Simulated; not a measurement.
# Ga2Br2F2, Hartree-Fock: a self-consistent calculation at fixed positions

Program: an electronic-structure code (development build), plane waves with its own PAW datasets. The cell is a known structure type with other elements put in, at an estimated volume. It was generated, and needn't be a real material.

## Input

Lengths are in Å, energies in eV and positions fractional. Keys for the starting density, mixing and convergence are left out.

```yaml
crystal:
  lattice:
    - [4.113011, 0.0, 0.0]
    - [0.0, 4.113011, 0.0]
    - [0.0, 0.0, 6.789023]
  atoms:
    - { symbol: Ga, position: [0.25, 0.25, 0.1911] }
    - { symbol: Ga, position: [0.75, 0.75, 0.8089] }
    - { symbol: Br, position: [0.25, 0.25, 0.6497] }
    - { symbol: Br, position: [0.75, 0.75, 0.3503] }
    - { symbol: F, position: [0.75, 0.25, 0.0] }
    - { symbol: F, position: [0.25, 0.75, 0.0] }
kpoints:
  mp_grid: { grid: [3, 3, 2], shift: [0, 0, 0] }
magnetization:
  spin_polarized: false
scf:
  occupations: { method: fermi_dirac }
hamiltonian:
  pseudopotentials: { kind: paw }
  xc: hf
basis:
  ecutwfc: 420
```

## Result

The hybrid ran on the mesh above. Its free energy and density were then corrected to a 5×5×3 mesh, by adding the change that a PBE run showed between the two meshes.

- Free energy: -14574.1336 eV per cell, -2429.0223 eV per atom (its zero depends on the PAW datasets)
- Valence electrons: 54
- k-points at the start of the run: 6
- Spin: not polarised

Electrons near each atom are the smooth valence density's integral over a sphere (radii in Å: Ga 1.40, Br 1.40, F 0.96). The spheres may overlap, only waves up to 11 Å⁻¹ are summed, and the values aren't ionic charges.

| Atom | Electrons |
|---|---|
| Ga 1 | 11.12 |
| Ga 2 | 11.12 |
| Br 3 | 6.10 |
| Br 4 | 6.10 |
| F 5 | 6.79 |
| F 6 | 6.79 |

Long-wave Fourier components of the smooth valence density, as its integral over the cell times exp(-iG·r), in electrons:

| h k l | d, Å | Re | Im |
|---|---|---|---|
| 0 0 1 | 6.789 | 14.9 | 0.00 |
| 0 1 1 | 3.518 | -11.9 | 0.00 |
| 0 1 -1 | 3.518 | 11.9 | 0.00 |
| 1 0 1 | 3.518 | -11.9 | 0.00 |
| 1 0 -1 | 3.518 | 11.9 | 0.00 |
| 0 0 2 | 3.394 | -4.51 | 0.00 |
| 1 1 0 | 2.908 | -11.9 | 0.00 |
| 1 -1 0 | 2.908 | 11.9 | 0.00 |
| 1 1 1 | 2.673 | 7.11 | 0.00 |
| 1 1 -1 | 2.673 | 7.11 | 0.00 |
| 1 -1 1 | 2.673 | -7.11 | 0.00 |
| 1 -1 -1 | 2.673 | -7.11 | 0.00 |
| 0 1 2 | 2.618 | -15.1 | 0.00 |
| 0 1 -2 | 2.618 | 15.1 | 0.00 |

This state isn't known to be the ground state.
